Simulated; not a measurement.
# F6PtNa2H6, r2SCAN: a self-consistent calculation at fixed positions

Program: an electronic-structure code (development build), plane waves with its own PAW datasets. The cell is a known structure type with other elements put in, then strained and with its atoms displaced. It was generated, and needn't be a real material.

## Input

Lengths are in Å, energies in eV and positions fractional. Keys for the starting density, mixing and convergence are left out.

```yaml
crystal:
  lattice:
    - [3.010779, 5.203438, 0.009199]
    - [-3.004326, 5.199713, 0.027114]
    - [-0.01461, 0.017097, 4.890077]
  atoms:
    - { symbol: F, position: [0.298201, 0.742929, 0.254547] }
    - { symbol: F, position: [0.967541, 0.299544, 0.244863] }
    - { symbol: F, position: [0.731767, 0.968703, 0.268088] }
    - { symbol: F, position: [0.686228, 0.28257, 0.756014] }
    - { symbol: F, position: [0.021741, 0.710265, 0.740963] }
    - { symbol: F, position: [0.255485, 0.033455, 0.753401] }
    - { symbol: Pt, position: [0.980596, 0.024889, 0.019248] }
    - { symbol: Na, position: [0.357759, 0.322288, 0.983334] }
    - { symbol: Na, position: [0.645033, 0.683099, 0.003832] }
    - { symbol: H, position: [0.358306, 0.790483, 0.410798] }
    - { symbol: H, position: [0.851781, 0.349573, 0.414642] }
    - { symbol: H, position: [0.801176, 0.837683, 0.428713] }
    - { symbol: H, position: [0.651228, 0.210601, 0.604939] }
    - { symbol: H, position: [0.15158, 0.660268, 0.5833] }
    - { symbol: H, position: [0.179227, 0.140062, 0.625504] }
kpoints:
  mp_grid: { grid: [4, 4, 4], shift: [0.5, 0.5, 0.0] }
magnetization:
  spin_polarized: false
scf:
  occupations: { method: fermi_dirac, width: 0.0214 }
  lower_state_search: "off"
hamiltonian:
  pseudopotentials: { kind: paw }
  xc: r2scan
basis:
  ecutwfc: 500
```

## Result

- Free energy: -20457.3277 eV per cell, -1363.8218 eV per atom (its zero depends on the PAW datasets)
- Energy extrapolated to zero smearing: -20457.3261 eV per cell
- Valence electrons: 84
- k-points at the start of the run: 32
- Spin: not polarised

Electrons near each atom are the smooth valence density's integral over a sphere (radii in Å: F 0.96, Pt 1.40, Na 1.40, H 0.66). The spheres may overlap, only waves up to 11 Å⁻¹ are summed, and the values aren't ionic charges.

| Atom | Electrons |
|---|---|
| F 1 | 6.88 |
| F 2 | 6.88 |
| F 3 | 6.84 |
| F 4 | 6.91 |
| F 5 | 6.80 |
| F 6 | 6.97 |
| Pt 7 | 17.46 |
| Na 8 | 8.32 |
| Na 9 | 8.29 |
| H 10 | 1.08 |
| H 11 | 0.87 |
| H 12 | 0.85 |
| H 13 | 1.13 |
| H 14 | 0.86 |
| H 15 | 1.49 |

Long-wave Fourier components of the smooth valence density, as its integral over the cell times exp(-iG·r), in electrons:

| h k l | d, Å | Re | Im |
|---|---|---|---|
| 1 0 0 | 5.210 | 13.1 | 2.23 |
| 0 1 0 | 5.204 | 16.0 | -1.94 |
| 1 1 0 | 5.202 | 16.3 | -0.97 |
| 0 0 1 | 4.890 | 25.6 | -0.90 |
| 0 1 1 | 3.579 | 9.80 | -5.27 |
| 1 1 1 | 3.575 | 1.70 | -2.71 |
| 1 0 -1 | 3.568 | -0.75 | 2.92 |
| 1 0 1 | 3.562 | 7.42 | -0.62 |
| 1 1 -1 | 3.550 | 10.5 | -0.14 |
| 0 1 -1 | 3.548 | 1.82 | -0.92 |
| 1 -1 0 | 3.007 | 9.80 | 1.64 |
| 2 1 0 | 3.006 | 7.67 | -0.49 |
| 1 2 0 | 3.002 | 9.23 | -2.81 |
| 2 0 0 | 2.605 | -2.68 | 1.39 |

This state isn't known to be the ground state.
